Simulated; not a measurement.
# CeCl2, PBE: a self-consistent calculation at fixed positions

Program: an electronic-structure code (development build), plane waves with its own PAW datasets. The system is an isolated atom, molecule or cluster in a periodic box.

## Input

Lengths are in Å, energies in eV and positions fractional. Keys for the starting density, mixing and convergence are left out.

```yaml
crystal:
  lattice:
    - [9.792549, 0.0, 0.0]
    - [0.0, 13.618959, 0.0]
    - [0.0, 0.0, 8.671918]
  atoms:
    - { symbol: Ce, position: [0.502746987, 0.494731455, 0.476052918] }
    - { symbol: Cl, position: [0.578425212, 0.696871704, 0.47767572] }
    - { symbol: Cl, position: [0.421574788, 0.303128296, 0.523947082] }
kpoints:
  mp_grid: { grid: [1, 1, 1], shift: [0.0, 0.0, 0.0] }
magnetization:
  spin_polarized: false
scf:
  occupations: { method: cold, width: 0.034 }
  lower_state_search: "off"
hamiltonian:
  pseudopotentials: { kind: paw }
  xc: pbe
basis:
  ecutwfc: 420
```

## Result

- Free energy: -8736.4975 eV per cell, -2912.1658 eV per atom (its zero depends on the PAW datasets)
- Energy extrapolated to zero smearing: -8736.4844 eV per cell
- Valence electrons: 26
- k-points at the start of the run: 1
- Spin: not polarised

Electrons near each atom are the smooth valence density's integral over a sphere (radii in Å: Ce 1.40, Cl 1.28). The spheres may overlap, only waves up to 11 Å⁻¹ are summed, and the values aren't ionic charges.

| Atom | Electrons |
|---|---|
| Ce 1 | 9.23 |
| Cl 2 | 6.14 |
| Cl 3 | 6.16 |

Long-wave Fourier components of the smooth valence density, as its integral over the cell times exp(-iG·r), in electrons:

| h k l | d, Å | Re | Im |
|---|---|---|---|
| 0 1 0 | 13.619 | -15.3 | -0.33 |
| 1 0 0 | 9.793 | -22.3 | 0.19 |
| 0 0 1 | 8.672 | -23.2 | -1.40 |
| 1 1 0 | 7.951 | 7.58 | 0.14 |
| 1 -1 0 | 7.951 | 19.5 | -0.47 |
| 0 1 1 | 7.315 | 15.3 | 1.66 |
| 0 1 -1 | 7.315 | 11.8 | -1.08 |
| 0 2 0 | 6.809 | -0.94 | 0.60 |
| 1 0 1 | 6.492 | 20.8 | 1.13 |
| 1 0 -1 | 6.492 | 19.1 | -1.46 |
| 1 1 1 | 5.860 | -8.44 | -1.40 |
| 1 1 -1 | 5.860 | -4.99 | 1.17 |
| 1 -1 1 | 5.860 | -16.3 | -0.83 |
| 1 -1 -1 | 5.860 | -18.6 | 1.67 |

A later search on this cell and these settings reached a state 1.2 meV per atom lower, so the state above isn't the ground state.
